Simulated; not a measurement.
# Ni4Sb2Te4, PBE: a self-consistent calculation at fixed positions

Program: an electronic-structure code (development build), plane waves with its own PAW datasets. The cell is disordered. It was generated, and needn't be a real material.

## Input

Lengths are in Å, energies in eV and positions fractional. Keys for the starting density, mixing and convergence are left out.

```yaml
crystal:
  lattice:
    - [5.272189, -0.866878, -0.74803]
    - [-0.015278, 6.384261, -0.515677]
    - [-0.583075, 1.941908, 6.396544]
  atoms:
    - { symbol: Ni, position: [0.395105, 0.324246, 0.042104] }
    - { symbol: Ni, position: [0.98431, 0.420879, 0.637278] }
    - { symbol: Ni, position: [0.349637, 0.533372, 0.410457] }
    - { symbol: Ni, position: [0.316628, 0.746286, 0.930895] }
    - { symbol: Sb, position: [0.928342, 0.438415, 0.080702] }
    - { symbol: Sb, position: [0.592735, 0.940432, 0.274071] }
    - { symbol: Te, position: [0.698132, 0.743169, 0.71577] }
    - { symbol: Te, position: [0.98867, 0.980544, 0.041691] }
    - { symbol: Te, position: [0.119073, 0.859127, 0.496038] }
    - { symbol: Te, position: [0.526919, 0.160254, 0.683799] }
kpoints:
  mp_grid: { grid: [4, 3, 3], shift: [0.0, 0.0, 0.5] }
magnetization:
  spin_polarized: false
scf:
  occupations: { method: fermi_dirac }
  lower_state_search: "off"
hamiltonian:
  pseudopotentials: { kind: paw }
  xc: pbe
basis:
  ecutwfc: 420
```

## Result

- Free energy: -64242.1961 eV per cell, -6424.2196 eV per atom (its zero depends on the PAW datasets)
- Energy extrapolated to zero smearing: -64242.0492 eV per cell
- Valence electrons: 166
- k-points at the start of the run: 19
- Spin: not polarised

Electrons near each atom are the smooth valence density's integral over a sphere (radii in Å: Ni 1.38, Sb 1.40, Te 1.40). The spheres may overlap, only waves up to 11 Å⁻¹ are summed, and the values aren't ionic charges.

| Atom | Electrons |
|---|---|
| Ni 1 | 17.24 |
| Ni 2 | 17.16 |
| Ni 3 | 17.30 |
| Ni 4 | 17.36 |
| Sb 5 | 12.99 |
| Sb 6 | 13.11 |
| Te 7 | 14.17 |
| Te 8 | 14.15 |
| Te 9 | 14.17 |
| Te 10 | 14.04 |

Long-wave Fourier components of the smooth valence density, as its integral over the cell times exp(-iG·r), in electrons:

| h k l | d, Å | Re | Im |
|---|---|---|---|
| 0 0 1 | 6.367 | 6.68 | 9.60 |
| 0 1 0 | 6.227 | -9.77 | 11.6 |
| 1 0 0 | 5.178 | -6.53 | -17.8 |
| 0 1 1 | 4.917 | 2.66 | -12.4 |
| 1 0 -1 | 4.591 | 7.86 | -6.85 |
| 1 -1 0 | 4.196 | -10.9 | 10.6 |
| 1 -1 -1 | 4.158 | -2.43 | 6.97 |
| 0 1 -1 | 4.098 | 8.08 | -3.91 |
| 1 1 0 | 3.797 | -0.26 | 14.9 |
| 1 0 1 | 3.615 | -10.3 | 0.54 |
| 1 1 -1 | 3.360 | -4.13 | 8.25 |
| 0 0 2 | 3.183 | 23.8 | -18.4 |
| 1 1 1 | 3.171 | 17.9 | -14.6 |
| 0 2 0 | 3.114 | 5.04 | 31.2 |

This state isn't known to be the ground state.
